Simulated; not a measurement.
# PbS4, r2SCAN: a self-consistent calculation at fixed positions

Program: an electronic-structure code (development build), plane waves with its own PAW datasets. The system is an isolated atom, molecule or cluster in a periodic box.

## Input

Lengths are in Å, energies in eV and positions fractional. Keys for the starting density, mixing and convergence are left out.

```yaml
crystal:
  lattice:
    - [13.289124, 0.0, 0.0]
    - [0.0, 13.039743, 0.0]
    - [0.0, 0.0, 10.929026]
  atoms:
    - { symbol: Pb, position: [0.503737421, 0.496941193, 0.50548344] }
    - { symbol: S, position: [0.434611489, 0.633721299, 0.562982118] }
    - { symbol: S, position: [0.640594826, 0.560572701, 0.540012015] }
    - { symbol: S, position: [0.563249351, 0.366278701, 0.437017882] }
    - { symbol: S, position: [0.359405174, 0.440923026, 0.465133901] }
kpoints:
  mp_grid: { grid: [1, 1, 1], shift: [0.0, 0.0, 0.0] }
magnetization:
  spin_polarized: false
scf:
  occupations: { method: fermi_dirac, width: 0.0112 }
  lower_state_search: "off"
hamiltonian:
  pseudopotentials: { kind: paw }
  xc: r2scan
basis:
  ecutwfc: 500
```

## Result

- Free energy: -15532.7783 eV per cell, -3106.5557 eV per atom (its zero depends on the PAW datasets)
- Energy extrapolated to zero smearing: -15532.7783 eV per cell
- Valence electrons: 38
- k-points at the start of the run: 1
- Spin: not polarised

Electrons near each atom are the smooth valence density's integral over a sphere (radii in Å: Pb 1.40, S 1.32). The spheres may overlap, only waves up to 11 Å⁻¹ are summed, and the values aren't ionic charges.

| Atom | Electrons |
|---|---|
| Pb 1 | 13.46 |
| S 2 | 5.38 |
| S 3 | 5.51 |
| S 4 | 5.54 |
| S 5 | 5.38 |

Long-wave Fourier components of the smooth valence density, as its integral over the cell times exp(-iG·r), in electrons:

| h k l | d, Å | Re | Im |
|---|---|---|---|
| 1 0 0 | 13.289 | -31.3 | 0.26 |
| 0 1 0 | 13.040 | -31.7 | -0.20 |
| 0 0 1 | 10.929 | -34.5 | 0.62 |
| 1 1 0 | 9.307 | 26.2 | -0.02 |
| 1 -1 0 | 9.307 | 25.9 | -0.48 |
| 1 0 1 | 8.441 | 28.1 | -0.74 |
| 1 0 -1 | 8.441 | 28.8 | 0.30 |
| 0 1 1 | 8.376 | 24.9 | -0.36 |
| 0 1 -1 | 8.376 | 33.0 | 0.80 |
| 1 1 1 | 7.086 | -19.8 | 0.43 |
| 1 1 -1 | 7.086 | -27.8 | -0.47 |
| 1 -1 1 | 7.086 | -26.5 | 0.99 |
| 1 -1 -1 | 7.086 | -21.3 | -0.08 |
| 2 0 0 | 6.645 | 16.8 | -0.47 |

This state isn't known to be the ground state.
